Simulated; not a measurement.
# P2S7Hg2, r2SCAN: a self-consistent calculation at fixed positions

Program: an electronic-structure code (development build), plane waves with its own PAW datasets. The cell is a crystal's, with a point defect. It was generated, and needn't be a real material. It carries a charge of +1 e.

## Input

Lengths are in Å, energies in eV and positions fractional. Keys for the starting density, mixing and convergence are left out.

```yaml
crystal:
  lattice:
    - [0.018699, 5.57086, 0.005601]
    - [5.250328, -2.767962, -0.024062]
    - [1.909088, -0.001352, -7.630283]
  atoms:
    - { symbol: P, position: [0.789907, 0.051963, 0.761897] }
    - { symbol: S, position: [0.722312, 0.94391, 0.239001] }
    - { symbol: S, position: [0.623145, 0.519208, 0.63924] }
    - { symbol: S, position: [0.110799, 0.484598, 0.353783] }
    - { symbol: P, position: [0.927159, 0.821592, 0.706629] }
    - { symbol: S, position: [0.090385, 0.170243, 0.295793] }
    - { symbol: Hg, position: [0.202157, 0.419716, 0.812141] }
    - { symbol: Hg, position: [0.787894, 0.575054, 0.193276] }
    - { symbol: S, position: [0.12165, 0.753097, 0.895604] }
    - { symbol: S, position: [0.386309, 0.261187, 0.11161] }
    - { symbol: S, position: [0.215249, 0.998302, 0.503676] }
kpoints:
  mp_grid: { grid: [4, 4, 3], shift: [0.5, 0.5, 0.5] }
magnetization:
  spin_polarized: true
scf:
  occupations: { method: fermi_dirac, width: 0.0301 }
hamiltonian:
  pseudopotentials: { kind: paw }
  xc: r2scan
total_charge: 1
basis:
  ecutwfc: 500
```

## Result

- Free energy: -35519.2131 eV per cell, -3229.0194 eV per atom (its zero depends on the PAW datasets)
- Energy extrapolated to zero smearing: -35519.2131 eV per cell
- Valence electrons: 91
- k-points at the start of the run: 24
- Spin: collinear
- Total spin moment of the cell: about 1.0 μB

Electrons near each atom are the smooth valence density's integral over a sphere (radii in Å: P 1.39, S 1.32, Hg 1.40). The spheres may overlap, only waves up to 11 Å⁻¹ are summed, and the values aren't ionic charges. The spin moments are the program's own, from other spheres that don't overlap.

| Atom | Electrons | Spin moment, μB |
|---|---|---|
| P 1 | 4.65 | 0.24 |
| S 2 | 5.43 | 0.01 |
| S 3 | 5.50 | 0.03 |
| S 4 | 5.50 | 0.02 |
| P 5 | 6.15 | 0.01 |
| S 6 | 6.29 | 0.01 |
| Hg 7 | 18.70 | 0.02 |
| Hg 8 | 18.70 | 0.00 |
| S 9 | 5.63 | 0.03 |
| S 10 | 5.54 | 0.00 |
| S 11 | 5.67 | 0.02 |

Long-wave Fourier components of the smooth valence density, as the integral over the cell of the density times exp(-iG·r), in electrons:

| h k l | d, Å | Re | Im |
|---|---|---|---|
| 0 0 1 | 7.622 | 7.85 | -2.16 |
| 0 1 0 | 5.097 | -23.1 | -0.62 |
| 1 0 0 | 4.903 | 16.2 | -2.68 |
| 1 -1 0 | 4.874 | 15.2 | -2.24 |
| 0 1 1 | 4.822 | -5.47 | -0.73 |
| 1 0 1 | 4.362 | 22.4 | 0.50 |
| 1 -1 -1 | 4.349 | 19.6 | 1.30 |
| 1 0 -1 | 3.920 | -20.2 | -1.10 |
| 1 -1 1 | 3.900 | -19.3 | -0.85 |
| 0 1 -1 | 3.824 | -13.8 | 0.44 |
| 0 0 2 | 3.811 | -29.1 | 0.90 |
| 0 1 2 | 3.493 | 21.4 | 0.55 |
| 1 0 2 | 3.195 | 14.2 | 1.01 |
| 1 -1 -2 | 3.194 | 15.0 | -0.22 |

This state isn't known to be the ground state.
